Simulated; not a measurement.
# Se5PTl6B2, a composed functional: a self-consistent calculation at fixed positions

Program: an electronic-structure code (development build), plane waves with its own PAW datasets. The cell is a crystal's, with a point defect. It was generated, and needn't be a real material.

## Input

Lengths are in Å, energies in eV and positions fractional. Keys for the starting density, mixing and convergence are left out.

```yaml
crystal:
  lattice:
    - [5.495469, -0.009802, -0.022829]
    - [-0.017846, 9.963619, -0.014621]
    - [-0.924585, -0.008234, 6.760384]
  atoms:
    - { symbol: Se, position: [0.660618, 0.249027, 0.425845] }
    - { symbol: P, position: [0.292076, 0.757834, 0.557039] }
    - { symbol: Se, position: [0.265748, 0.088492, 0.197752] }
    - { symbol: Se, position: [0.756121, 0.586015, 0.830699] }
    - { symbol: Se, position: [0.748889, 0.92017, 0.839486] }
    - { symbol: Se, position: [0.238122, 0.428495, 0.185574] }
    - { symbol: Tl, position: [0.780536, 0.558217, 0.347825] }
    - { symbol: Tl, position: [0.280479, 0.074662, 0.662851] }
    - { symbol: Tl, position: [0.276718, 0.426773, 0.66599] }
    - { symbol: Tl, position: [0.717219, 0.980658, 0.315152] }
    - { symbol: Tl, position: [0.801203, 0.230803, 0.967069] }
    - { symbol: Tl, position: [0.217193, 0.754933, 0.014367] }
    - { symbol: B, position: [0.394019, 0.242435, 0.245524] }
    - { symbol: B, position: [0.60077, 0.733671, 0.75451] }
kpoints:
  mp_grid: { grid: [4, 2, 3], shift: [0.5, 0.0, 0.0] }
magnetization:
  spin_polarized: false
scf:
  occupations: { method: fermi_dirac }
  lower_state_search: "off"
hamiltonian:
  pseudopotentials: { kind: paw }
  xc: { exchange: r2scan, correlation: pbe }
basis:
  ecutwfc: 500
```

## Result

- Free energy: -97201.9262 eV per cell, -6942.9947 eV per atom (its zero depends on the PAW datasets)
- Energy extrapolated to zero smearing: -97201.8546 eV per cell
- Valence electrons: 169
- k-points at the start of the run: 12
- Spin: not polarised

Electrons near each atom are the smooth valence density's integral over a sphere (radii in Å: Se 1.40, P 1.39, Tl 1.40, B 1.15). The spheres may overlap, only waves up to 11 Å⁻¹ are summed, and the values aren't ionic charges.

| Atom | Electrons |
|---|---|
| Se 1 | 15.43 |
| P 2 | 4.27 |
| Se 3 | 15.55 |
| Se 4 | 15.40 |
| Se 5 | 15.08 |
| Se 6 | 15.10 |
| Tl 7 | 11.15 |
| Tl 8 | 11.18 |
| Tl 9 | 11.15 |
| Tl 10 | 11.25 |
| Tl 11 | 11.16 |
| Tl 12 | 11.17 |
| B 13 | 3.67 |
| B 14 | 3.15 |

Long-wave Fourier components of the smooth valence density, as its integral over the cell times exp(-iG·r), in electrons:

| h k l | d, Å | Re | Im |
|---|---|---|---|
| 0 1 0 | 9.963 | 2.16 | -15.2 |
| 0 0 1 | 6.756 | 8.31 | -6.22 |
| 0 1 -1 | 5.600 | 24.0 | 15.3 |
| 0 1 1 | 5.584 | -19.6 | 12.3 |
| 1 0 0 | 5.442 | -10.4 | 7.95 |
| 0 2 0 | 4.982 | 16.4 | -8.62 |
| 1 -1 0 | 4.784 | 2.78 | -5.50 |
| 1 1 0 | 4.768 | -14.8 | 9.94 |
| 1 0 -1 | 4.561 | 28.0 | -4.47 |
| 1 -1 -1 | 4.149 | 5.96 | 0.92 |
| 1 1 -1 | 4.145 | -6.42 | -2.20 |
| 0 2 -1 | 4.015 | -1.09 | 3.57 |
| 0 2 1 | 4.004 | -7.45 | -0.35 |
| 1 0 1 | 3.975 | -1.91 | -1.81 |

This state isn't known to be the ground state.
